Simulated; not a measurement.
# PbRhMn, r2SCAN0: a self-consistent calculation at fixed positions

Program: an electronic-structure code (development build), plane waves with its own PAW datasets. The cell is a known structure type with other elements put in, then strained and with its atoms displaced. It was generated, and needn't be a real material.

## Input

Lengths are in Å, energies in eV and positions fractional. Keys for the starting density, mixing and convergence are left out.

```yaml
crystal:
  lattice:
    - [0.061449, 3.182136, 3.156]
    - [3.200529, 0.211309, 3.00614]
    - [3.455005, 3.286752, -0.043167]
  atoms:
    - { symbol: Pb, position: [0.040555, 0.042228, 0.954523], spin: 0.0 }
    - { symbol: Rh, position: [0.229489, 0.247193, 0.282517], spin: 1.0 }
    - { symbol: Mn, position: [0.525181, 0.510815, 0.456692], spin: -4.5 }
kpoints:
  mp_grid: { grid: [3, 3, 3], shift: [0, 0, 0] }
magnetization:
  spin_polarized: true
scf:
  occupations: { method: fermi_dirac }
hamiltonian:
  pseudopotentials: { kind: paw }
  xc: r2scan0
basis:
  ecutwfc: 500
```

## Result

The hybrid ran on the mesh above. Its free energy and density were then corrected to a 5×5×5 mesh, by adding the change that an r2SCAN run showed between the two meshes.

- Free energy: -22235.1817 eV per cell, -7411.7272 eV per atom (its zero depends on the PAW datasets)
- Valence electrons: 46
- k-points at the start of the run: 14
- Spin: collinear
- Total spin moment of the cell: about -4.5 μB

Electrons near each atom are the smooth valence density's integral over a sphere (radii in Å: Pb 1.40, Rh 1.40, Mn 1.40). The spheres may overlap, only waves up to 11 Å⁻¹ are summed, and the values aren't ionic charges. The spin moments are the program's own, from other spheres that don't overlap.

| Atom | Electrons | Spin moment, μB |
|---|---|---|
| Pb 1 | 12.14 | 0.02 |
| Rh 2 | 16.49 | -0.14 |
| Mn 3 | 13.96 | -4.38 |

Long-wave Fourier components of the smooth valence density, as its integral over the cell times exp(-iG·r), in electrons:

| h k l | d, Å | Re | Im |
|---|---|---|---|
| 0 0 1 | 3.805 | -4.98 | -13.0 |
| 1 1 1 | 3.746 | -1.92 | 9.95 |
| 1 0 0 | 3.655 | -0.96 | -12.8 |
| 0 1 0 | 3.429 | -2.63 | -13.4 |
| 0 1 1 | 3.280 | 7.38 | 4.53 |
| 1 0 1 | 3.116 | 7.10 | 2.29 |
| 1 1 0 | 3.097 | 5.94 | -7.83 |
| 1 1 2 | 2.381 | 22.1 | 0.85 |
| 1 0 -1 | 2.326 | 20.3 | -3.73 |
| 2 1 1 | 2.240 | 20.7 | -2.81 |
| 1 2 1 | 2.184 | 20.1 | -2.87 |
| 0 1 -1 | 2.155 | 19.1 | -3.61 |
| 1 -1 0 | 2.154 | 20.3 | 0.16 |
| 0 1 2 | 2.045 | -0.01 | 4.14 |

This state isn't known to be the ground state.
